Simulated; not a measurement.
# Sr2BeMgO6, LDA: a self-consistent calculation at fixed positions

Program: an electronic-structure code (development build), plane waves with its own PAW datasets. The cell is a known structure type with other elements put in, at an estimated volume, with no exact symmetry. It was generated, and needn't be a real material.

## Input

Lengths are in Å, energies in eV and positions fractional. Keys for the starting density, mixing and convergence are left out.

```yaml
crystal:
  lattice:
    - [-0.02055733, 5.39756486, -0.00153893]
    - [5.34274431, -0.02091416, -0.0195646]
    - [2.67317472, 2.68880527, -3.79661669]
  atoms:
    - { symbol: Sr, position: [0.23492, 0.744386, 0.498425] }
    - { symbol: Sr, position: [0.749277, 0.239938, 0.493279] }
    - { symbol: Be, position: [0.992591, 0.001081, 0.011465] }
    - { symbol: Mg, position: [0.51407, 0.51606, 0.976392] }
    - { symbol: O, position: [0.244433, 0.237045, 0.512849] }
    - { symbol: O, position: [0.744041, 0.757467, 0.498798] }
    - { symbol: O, position: [0.203888, 0.257435, 0.016972] }
    - { symbol: O, position: [0.780991, 0.733954, 0.993015] }
    - { symbol: O, position: [0.269903, 0.784991, 0.988909] }
    - { symbol: O, position: [0.7357, 0.206, 0.013221] }
kpoints:
  mp_grid: { grid: [4, 4, 5], shift: [0.0, 0.0, 0.0] }
magnetization:
  spin_polarized: false
scf:
  occupations: { method: fermi_dirac }
  lower_state_search: "off"
hamiltonian:
  pseudopotentials: { kind: paw }
  xc: lda
basis:
  ecutwfc: 420
```

## Result

- Free energy: -12213.7186 eV per cell, -1221.3719 eV per atom (its zero depends on the PAW datasets)
- Energy extrapolated to zero smearing: -12213.5310 eV per cell
- Valence electrons: 68
- k-points at the start of the run: 42
- Spin: not polarised

Electrons near each atom are the smooth valence density's integral over a sphere (radii in Å: Sr 1.40, Be 1.31, Mg 1.40, O 0.95). The spheres may overlap, only waves up to 11 Å⁻¹ are summed, and the values aren't ionic charges.

| Atom | Electrons |
|---|---|
| Sr 1 | 8.13 |
| Sr 2 | 8.15 |
| Be 3 | 3.15 |
| Mg 4 | 10.74 |
| O 5 | 5.49 |
| O 6 | 5.59 |
| O 7 | 5.54 |
| O 8 | 5.53 |
| O 9 | 5.53 |
| O 10 | 5.53 |

Long-wave Fourier components of the smooth valence density, as its integral over the cell times exp(-iG·r), in electrons:

| h k l | d, Å | Re | Im |
|---|---|---|---|
| 1 0 1 | 4.396 | -5.69 | -0.55 |
| 1 0 0 | 4.394 | -5.21 | 0.98 |
| 0 1 1 | 4.380 | -7.60 | -0.47 |
| 0 1 0 | 4.351 | -4.50 | 0.92 |
| 1 -1 0 | 3.812 | 6.45 | 0.99 |
| 0 0 1 | 3.786 | 6.74 | 0.78 |
| 1 1 1 | 3.782 | 6.60 | -2.06 |
| 2 0 1 | 2.699 | 7.77 | 0.98 |
| 1 -1 -1 | 2.692 | 6.36 | -0.82 |
| 1 1 2 | 2.683 | 6.72 | 1.94 |
| 1 -1 1 | 2.680 | 6.90 | 1.79 |
| 0 2 1 | 2.671 | 7.78 | 0.00 |
| 1 1 0 | 2.669 | 6.41 | -1.44 |
| 2 -1 0 | 2.304 | -3.68 | 0.76 |

This state isn't known to be the ground state.
